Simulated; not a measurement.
# NaF6P, a composed functional: a self-consistent calculation at fixed positions

Program: an electronic-structure code (development build), plane waves with its own PAW datasets. The cell is a crystal's, with a point defect. It was generated, and needn't be a real material.

## Input

Lengths are in Å, energies in eV and positions fractional. Keys for the starting density, mixing and convergence are left out.

```yaml
crystal:
  lattice:
    - [0.001962, 3.839006, 3.811758]
    - [3.79337, 0.035624, 3.778097]
    - [3.810388, 3.822363, 0.018605]
  atoms:
    - { symbol: Na, position: [0.512247, 0.47868, 0.499701] }
    - { symbol: F, position: [0.787829, 0.197894, 0.224002] }
    - { symbol: F, position: [0.222243, 0.780654, 0.205525] }
    - { symbol: F, position: [0.208252, 0.794738, 0.782784] }
    - { symbol: F, position: [0.790443, 0.214497, 0.781425] }
    - { symbol: P, position: [0.193669, 0.196895, 0.807608] }
    - { symbol: F, position: [0.811886, 0.787937, 0.186216] }
    - { symbol: F, position: [0.016003, 0.998815, 0.019349] }
kpoints:
  mp_grid: { grid: [4, 4, 4], shift: [0.0, 0.5, 0.5] }
magnetization:
  spin_polarized: false
scf:
  occupations: { method: gaussian, width: 0.0166 }
  lower_state_search: "off"
hamiltonian:
  pseudopotentials: { kind: paw }
  xc: { exchange: r2scan, correlation: pbe }
total_charge: 1
basis:
  ecutwfc: 500
```

## Result

- Free energy: -7083.3725 eV per cell, -885.4216 eV per atom (its zero depends on the PAW datasets)
- Energy extrapolated to zero smearing: -7083.3709 eV per cell
- Valence electrons: 55
- k-points at the start of the run: 32
- Spin: not polarised

Electrons near each atom are the smooth valence density's integral over a sphere (radii in Å: Na 1.40, F 0.96, P 1.39). The spheres may overlap, only waves up to 11 Å⁻¹ are summed, and the values aren't ionic charges.

| Atom | Electrons |
|---|---|
| Na 1 | 8.62 |
| F 2 | 6.66 |
| F 3 | 6.67 |
| F 4 | 6.60 |
| F 5 | 6.59 |
| P 6 | 5.91 |
| F 7 | 6.63 |
| F 8 | 7.23 |

Long-wave Fourier components of the smooth valence density, as its integral over the cell times exp(-iG·r), in electrons:

| h k l | d, Å | Re | Im |
|---|---|---|---|
| 1 1 1 | 4.409 | 6.45 | 2.26 |
| 1 0 0 | 4.406 | 7.35 | 3.42 |
| 0 0 1 | 4.380 | 6.86 | -3.97 |
| 0 1 0 | 4.354 | 7.02 | 2.85 |
| 1 0 1 | 3.813 | 22.0 | -1.82 |
| 0 1 1 | 3.801 | 22.1 | 1.91 |
| 1 1 0 | 3.785 | 30.1 | 2.14 |
| 2 1 1 | 2.705 | 6.79 | 1.14 |
| 1 1 2 | 2.699 | -1.12 | -0.77 |
| 1 0 -1 | 2.688 | 7.50 | 1.36 |
| 1 -1 0 | 2.685 | -0.62 | -1.98 |
| 1 2 1 | 2.677 | 6.81 | 1.82 |
| 0 1 -1 | 2.668 | 6.94 | 4.43 |
| 2 1 2 | 2.308 | -5.08 | 1.78 |

This state isn't known to be the ground state.
